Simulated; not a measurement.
# Gd2O4Rb2, PBE +U: a self-consistent calculation at fixed positions

Program: an electronic-structure code (development build), plane waves with its own PAW datasets. The cell is a slab in vacuum. It was generated, and needn't be a real material.

## Input

Lengths are in Å, energies in eV and positions fractional. Keys for the starting density, mixing and convergence are left out.

```yaml
crystal:
  lattice:
    - [3.591976, 0.0, 0.0]
    - [1.718677, 3.105488, 0.0]
    - [0.0, 0.0, 28.23001436]
  atoms:
    - { symbol: Gd, position: [0.283443, 0.314033, 0.41609229], spin: 7.0 }
    - { symbol: Gd, position: [0.896181, 0.04858, 0.64275396], spin: 7.0 }
    - { symbol: O, position: [0.967348, 0.90857, 0.44927688] }
    - { symbol: O, position: [0.587555, 0.682029, 0.69890203] }
    - { symbol: O, position: [0.665945, 0.590169, 0.37154781] }
    - { symbol: O, position: [0.236222, 0.356351, 0.60935427] }
    - { symbol: Rb, position: [0.93309, 0.019592, 0.30109797] }
    - { symbol: Rb, position: [0.623128, 0.680354, 0.53384721] }
kpoints:
  mp_grid: { grid: [6, 6, 1], shift: [0.0, 0.5, 0.0] }
magnetization:
  spin_polarized: true
scf:
  occupations: { method: fermi_dirac }
hamiltonian:
  pseudopotentials: { kind: paw }
  xc: pbe
  hubbard:
    sites: [{ species: Gd, l: f, u_eff: 5.56 }]
    projectors: all-electron-ortho-atomic
efield:
  axis: 3
  dipole_correction: true
basis:
  ecutwfc: 420
```

## Result

- Free energy: -27475.2097 eV per cell, -3434.4012 eV per atom (its zero depends on the PAW datasets)
- Energy extrapolated to zero smearing: -27475.1598 eV per cell
- Valence electrons: 78
- k-points at the start of the run: 18
- Spin: collinear
- Total spin moment of the cell: about 13.6 μB

Electrons near each atom are the smooth valence density's integral over a sphere (radii in Å: Gd 1.40, O 0.95, Rb 1.40). The spheres may overlap, only waves up to 11 Å⁻¹ are summed, and the values aren't ionic charges. The spin moments are the program's own, from other spheres that don't overlap.

| Atom | Electrons | Spin moment, μB |
|---|---|---|
| Gd 1 | 15.91 | 6.74 |
| Gd 2 | 15.75 | 6.82 |
| O 3 | 5.71 | -0.03 |
| O 4 | 5.37 | -0.51 |
| O 5 | 5.63 | -0.02 |
| O 6 | 5.69 | -0.04 |
| Rb 7 | 7.50 | 0.00 |
| Rb 8 | 7.51 | 0.01 |

Long-wave Fourier components of the smooth valence density, as the integral over the cell of the density times exp(-iG·r), in electrons:

| h k l | d, Å | Re | Im |
|---|---|---|---|
| 0 0 1 | 28.230 | -54.3 | 1.72 |
| 0 0 2 | 14.115 | 6.51 | -0.05 |
| 0 0 3 | 9.410 | 24.0 | -7.06 |
| 0 0 4 | 7.058 | -23.2 | 16.0 |
| 0 0 5 | 5.646 | 9.79 | -18.4 |
| 0 0 6 | 4.705 | -3.66 | 9.64 |
| 0 0 7 | 4.033 | 4.48 | 5.49 |
| 0 0 8 | 3.529 | -2.77 | -17.3 |
| 1 0 0 | 3.143 | 5.90 | 3.62 |
| 0 0 9 | 3.137 | -1.51 | 19.7 |
| 1 0 1 | 3.123 | -8.77 | 0.76 |
| 1 0 -1 | 3.123 | 1.98 | 0.43 |
| 0 1 0 | 3.106 | 3.63 | -4.07 |
| 0 1 1 | 3.087 | -3.18 | 7.72 |

This state isn't known to be the ground state.
